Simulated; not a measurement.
# Cl6Nb2, r2SCAN with spin-orbit coupling: a self-consistent calculation at fixed positions

Program: an electronic-structure code (development build), plane waves with its own PAW datasets. The cell is a known structure type with other elements put in, at an estimated volume. It was generated, and needn't be a real material.

## Input

Lengths are in Å, energies in eV and positions fractional. Keys for the starting density, mixing and convergence are left out.

```yaml
crystal:
  lattice:
    - [3.097762, 5.365479, 0.0]
    - [-3.097762, 5.365479, 0.0]
    - [0.0, -3.576986, 5.904351]
  atoms:
    - { symbol: Cl, position: [0.4123, 0.7457, 0.237] }
    - { symbol: Cl, position: [0.079, 0.4123, 0.237] }
    - { symbol: Cl, position: [0.7457, 0.079, 0.237] }
    - { symbol: Cl, position: [0.5877, 0.2543, 0.763] }
    - { symbol: Cl, position: [0.921, 0.5877, 0.763] }
    - { symbol: Cl, position: [0.2543, 0.921, 0.763] }
    - { symbol: Nb, position: [0.3333, 0.3333, 0.9999], spin: 1, spin_axis: [-0.94964, -0.02893, -0.31201] }
    - { symbol: Nb, position: [0.6667, 0.6667, 0.0001], spin: 1, spin_axis: [-0.94964, -0.02893, -0.31201] }
kpoints:
  mp_grid: { grid: [4, 4, 3], shift: [0.5, 0.5, 0.5] }
magnetization:
  noncollinear: true
  spin_orbit: true
scf:
  occupations: { method: gaussian, width: 0.0772 }
hamiltonian:
  pseudopotentials: { kind: paw_fr }
  xc: r2scan
basis:
  ecutwfc: 500
```

## Result

- Free energy: -15627.1716 eV per cell, -1953.3964 eV per atom (its zero depends on the PAW datasets)
- Energy extrapolated to zero smearing: -15627.1654 eV per cell
- Valence electrons: 68
- k-points at the start of the run: 24
- Spin: spinor wavefunctions
- Total spin moment of the cell: about (-3.8, -0.1, -1.2) μB

Electrons near each atom are the smooth valence density's integral over a sphere (radii in Å: Cl 1.28, Nb 1.40). The spheres may overlap, only waves up to 11 Å⁻¹ are summed, and the values aren't ionic charges. The spin moments are the program's own, under a smooth weight round each atom that overlaps its neighbours', so an atom can show some of a neighbour's spin and they needn't add up to the total.

| Atom | Electrons | Spin moment (x, y, z), μB |
|---|---|---|
| Cl 1 | 6.28 | -0.07, 0.00, -0.02 |
| Cl 2 | 6.28 | -0.07, 0.00, -0.02 |
| Cl 3 | 6.28 | -0.07, 0.00, -0.02 |
| Cl 4 | 6.28 | -0.07, 0.00, -0.02 |
| Cl 5 | 6.28 | -0.07, 0.00, -0.02 |
| Cl 6 | 6.28 | -0.07, 0.00, -0.02 |
| Nb 7 | 11.20 | -1.15, -0.04, -0.38 |
| Nb 8 | 11.20 | -1.15, -0.04, -0.38 |

Long-wave Fourier components of the smooth valence density, as the integral over the cell of the density times exp(-iG·r), in electrons:

| h k l | d, Å | Re | Im |
|---|---|---|---|
| 0 0 1 | 5.904 | 24.0 | 0.00 |
| 0 1 0 | 5.135 | -9.89 | 0.00 |
| 1 0 0 | 5.135 | -9.89 | 0.00 |
| 1 1 -1 | 5.135 | -9.89 | 0.00 |
| 0 1 -1 | 4.589 | -9.34 | 0.00 |
| 1 0 -1 | 4.589 | -9.34 | 0.00 |
| 1 1 0 | 4.589 | -9.34 | 0.00 |
| 0 1 1 | 3.415 | -7.55 | 0.00 |
| 1 0 1 | 3.415 | -7.54 | 0.00 |
| 1 1 -2 | 3.415 | -7.55 | 0.00 |
| 1 -1 0 | 3.098 | 2.91 | 0.00 |
| 1 2 -1 | 3.098 | 2.92 | 0.00 |
| 2 1 -1 | 3.098 | 2.92 | 0.00 |
| 0 1 -2 | 2.956 | -6.59 | 0.00 |

This state isn't known to be the ground state.
